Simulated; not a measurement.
# TbCo3B2, LDA +U: a self-consistent calculation at fixed positions

Program: an electronic-structure code (development build), plane waves with its own PAW datasets. The cell is a known structure type with other elements put in, at an estimated volume. It was generated, and needn't be a real material.

## Input

Lengths are in Å, energies in eV and positions fractional. Keys for the starting density, mixing and convergence are left out.

```yaml
crystal:
  lattice:
    - [5.06025889, 0.0, 0.0]
    - [-2.53012895, 4.38231409, 0.0]
    - [0.0, 0.0, 3.0812823]
  atoms:
    - { symbol: Tb, position: [0.0, 0.0, 0.0] }
    - { symbol: Co, position: [0.5, 0.0, 0.5] }
    - { symbol: Co, position: [0.5, 0.5, 0.5] }
    - { symbol: Co, position: [0.0, 0.5, 0.5] }
    - { symbol: B, position: [0.3333, 0.6667, 0.0] }
    - { symbol: B, position: [0.6666, 0.3333, 0.0] }
kpoints:
  mp_grid: { grid: [4, 4, 6], shift: [0.0, 0.0, 0.0] }
magnetization:
  spin_polarized: true
  magnetic_field: 22.7
scf:
  occupations: { method: fermi_dirac }
hamiltonian:
  pseudopotentials: { kind: paw }
  xc: lda
  hubbard:
    projectors: all-electron-ortho-atomic
    sites: [{ species: Tb, l: f, u_eff: 3.73 }]
basis:
  ecutwfc: 420
```

## Result

- Free energy: -25224.2336 eV per cell, -4204.0389 eV per atom (its zero depends on the PAW datasets)
- Energy extrapolated to zero smearing: -25224.1776 eV per cell
- Valence electrons: 76
- k-points at the start of the run: 52 (the crystal's symmetry wasn't imposed)
- Spin: collinear
- Total spin moment of the cell: about 6.0 μB

Electrons near each atom are the smooth valence density's integral over a sphere (radii in Å: Tb 1.40, Co 1.39, B 1.15). The spheres may overlap, only waves up to 11 Å⁻¹ are summed, and the values aren't ionic charges. The spin moments are the program's own, from other spheres that don't overlap.

| Atom | Electrons | Spin moment, μB |
|---|---|---|
| Tb 1 | 16.80 | 6.02 |
| Co 2 | 17.22 | -0.05 |
| Co 3 | 17.22 | -0.05 |
| Co 4 | 17.22 | -0.05 |
| B 5 | 2.87 | 0.00 |
| B 6 | 2.87 | 0.00 |

Eigenvalues of the Hubbard occupation matrices (spin up; spin down):

- Tb 1 4f: 1.00 1.00 1.00 1.00 1.00 1.00 1.00; 0.01 0.01 0.01 0.01 0.02 0.02 0.99

Long-wave Fourier components of the smooth valence density, as its integral over the cell times exp(-iG·r), in electrons:

| h k l | d, Å | Re | Im |
|---|---|---|---|
| 0 1 0 | 4.382 | -2.13 | 0.00 |
| 1 0 0 | 4.382 | -2.14 | 0.00 |
| 1 -1 0 | 4.382 | -2.14 | 0.00 |
| 0 0 1 | 3.081 | -23.8 | 0.00 |
| 1 1 0 | 2.530 | 0.32 | 0.00 |
| 1 -2 0 | 2.530 | 0.32 | 0.00 |
| 2 -1 0 | 2.530 | 0.32 | 0.00 |
| 0 1 1 | 2.521 | 20.3 | 0.00 |
| 0 1 -1 | 2.521 | 20.3 | 0.00 |
| 1 0 1 | 2.521 | 20.3 | 0.00 |
| 1 0 -1 | 2.521 | 20.3 | 0.00 |
| 1 -1 1 | 2.521 | 20.3 | 0.00 |
| 1 -1 -1 | 2.521 | 20.3 | 0.00 |
| 0 2 0 | 2.191 | 38.6 | 0.00 |

This state isn't known to be the ground state. An open f shell has many self-consistent states, and a run often ends in a higher one.
